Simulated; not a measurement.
# Yb4Ge4Ir2, a composed functional: a self-consistent calculation at fixed positions

Program: an electronic-structure code (development build), plane waves with its own PAW datasets. The cell is strained, with displaced atoms. It was generated, and needn't be a real material.

## Input

Lengths are in Å, energies in eV and positions fractional. Keys for the starting density, mixing and convergence are left out.

```yaml
crystal:
  lattice:
    - [0.043984, 4.229686, 0.049441]
    - [5.020774, -2.061419, -0.11039]
    - [-0.421911, 2.002944, -9.137401]
  atoms:
    - { symbol: Yb, position: [0.154748, 0.252341, 0.901576] }
    - { symbol: Yb, position: [0.816466, 0.719628, 0.096117] }
    - { symbol: Ge, position: [0.294499, 0.258829, 0.571511] }
    - { symbol: Ge, position: [0.706136, 0.766054, 0.442676] }
    - { symbol: Ge, position: [0.466279, 0.850894, 0.88493] }
    - { symbol: Ge, position: [0.471444, 0.1518, 0.095043] }
    - { symbol: Ir, position: [0.333045, 0.907558, 0.309428] }
    - { symbol: Ir, position: [0.691133, 0.12642, 0.684094] }
    - { symbol: Yb, position: [0.976481, 0.697165, 0.660473] }
    - { symbol: Yb, position: [0.002335, 0.304563, 0.377378] }
kpoints:
  mp_grid: { grid: [5, 4, 2], shift: [0.5, 0.0, 0.0] }
magnetization:
  spin_polarized: false
scf:
  occupations: { method: fermi_dirac }
  lower_state_search: "off"
hamiltonian:
  pseudopotentials: { kind: paw }
  xc:
    exchange: { pbe: { weight: 1.0, kappa: 0.749, mu: 0.2541 } }
    correlation: pbesol
basis:
  ecutwfc: 420
```

## Result

- Free energy: -96678.0830 eV per cell, -9667.8083 eV per atom (its zero depends on the PAW datasets)
- Energy extrapolated to zero smearing: -96677.8500 eV per cell
- Valence electrons: 186
- k-points at the start of the run: 22
- Spin: not polarised

Electrons near each atom are the smooth valence density's integral over a sphere (radii in Å: Yb 1.40, Ge 1.40, Ir 1.40). The spheres may overlap, only waves up to 11 Å⁻¹ are summed, and the values aren't ionic charges.

| Atom | Electrons |
|---|---|
| Yb 1 | 22.22 |
| Yb 2 | 22.14 |
| Ge 3 | 13.40 |
| Ge 4 | 13.21 |
| Ge 5 | 13.45 |
| Ge 6 | 13.42 |
| Ir 7 | 16.12 |
| Ir 8 | 16.30 |
| Yb 9 | 22.23 |
| Yb 10 | 22.28 |

Long-wave Fourier components of the smooth valence density, as its integral over the cell times exp(-iG·r), in electrons:

| h k l | d, Å | Re | Im |
|---|---|---|---|
| 0 0 1 | 9.166 | -6.88 | 5.86 |
| 0 1 0 | 5.040 | 18.5 | -2.80 |
| 0 0 2 | 4.583 | 8.54 | 0.69 |
| 0 1 -1 | 4.476 | 0.58 | 3.87 |
| 0 1 1 | 4.360 | 13.9 | 2.60 |
| 1 0 0 | 3.867 | 17.1 | 0.63 |
| 1 0 1 | 3.813 | -11.5 | 0.49 |
| 1 -1 0 | 3.795 | 7.03 | -2.37 |
| 1 -1 1 | 3.780 | 8.44 | -7.64 |
| 0 1 -2 | 3.445 | -31.3 | -11.7 |
| 1 0 -1 | 3.356 | -20.0 | -8.43 |
| 0 1 2 | 3.340 | 15.4 | -2.84 |
| 1 -1 -1 | 3.285 | 10.7 | -6.31 |
| 1 -1 2 | 3.256 | -27.8 | 0.14 |

This state isn't known to be the ground state.
